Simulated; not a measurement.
# S2Ag2Cu2, PBEsol: a self-consistent calculation at fixed positions

Program: an electronic-structure code (development build), plane waves with its own PAW datasets. The cell matches entry 8103391 of the Crystallography Open Database, at 0.993 times its volume per atom.

## Input

Lengths are in Å, energies in eV and positions fractional. Keys for the starting density, mixing and convergence are left out.

```yaml
crystal:
  lattice:
    - [2.02530862, 3.32230428, 0.0]
    - [2.02530862, -3.32230428, 0.0]
    - [0.0, 0.0, -7.9715349]
  atoms:
    - { symbol: S, position: [0.8, 0.2, 0.75] }
    - { symbol: S, position: [0.2, 0.8, 0.25] }
    - { symbol: Ag, position: [0.0, 0.0, 0.0] }
    - { symbol: Ag, position: [0.0, 0.0, 0.5] }
    - { symbol: Cu, position: [0.46, 0.54, 0.75], spin: 1, spin_axis: [0.72302, 0.6705, -0.16637] }
    - { symbol: Cu, position: [0.54, 0.46, 0.25], spin: 1, spin_axis: [-0.98294, -0.15246, 0.10287] }
kpoints:
  mp_grid: { grid: [5, 5, 3], shift: [0.0, 0.0, 0.0] }
magnetization:
  noncollinear: true
  spin_orbit: false
scf:
  occupations: { method: fermi_dirac, width: 0.0563 }
hamiltonian:
  pseudopotentials: { kind: paw }
  xc: pbesol
basis:
  ecutwfc: 420
```

## Result

- Free energy: -29992.3400 eV per cell, -4998.7233 eV per atom (its zero depends on the PAW datasets)
- Energy extrapolated to zero smearing: -29992.3396 eV per cell
- Valence electrons: 88
- k-points at the start of the run: 18
- Spin: spinor wavefunctions, with every site's spin moment under 0.01 μB

Electrons near each atom are the smooth valence density's integral over a sphere (radii in Å: S 1.32, Ag 1.40, Cu 1.40). The spheres may overlap, only waves up to 11 Å⁻¹ are summed, and the values aren't ionic charges.

| Atom | Electrons |
|---|---|
| S 1 | 5.55 |
| S 2 | 5.55 |
| Ag 3 | 18.07 |
| Ag 4 | 18.07 |
| Cu 5 | 18.73 |
| Cu 6 | 18.73 |

Long-wave Fourier components of the smooth valence density, as its integral over the cell times exp(-iG·r), in electrons:

| h k l | d, Å | Re | Im |
|---|---|---|---|
| 0 0 2 | 3.986 | -10.1 | 0.00 |
| 0 1 0 | 3.459 | -0.26 | 0.00 |
| 1 0 0 | 3.459 | -0.26 | 0.00 |
| 1 -1 0 | 3.322 | 48.7 | 0.00 |
| 0 1 1 | 3.173 | -2.03 | 0.00 |
| 0 1 -1 | 3.173 | 2.03 | 0.00 |
| 1 0 1 | 3.173 | 2.03 | 0.00 |
| 1 0 -1 | 3.173 | -2.03 | 0.00 |
| 1 -1 1 | 3.067 | -17.3 | 0.00 |
| 1 -1 -1 | 3.067 | 17.3 | 0.00 |
| 0 1 2 | 2.612 | 47.7 | 0.00 |
| 0 1 -2 | 2.612 | 47.7 | 0.00 |
| 1 0 2 | 2.612 | 47.7 | 0.00 |
| 1 0 -2 | 2.612 | 47.7 | 0.00 |

This state isn't known to be the ground state.
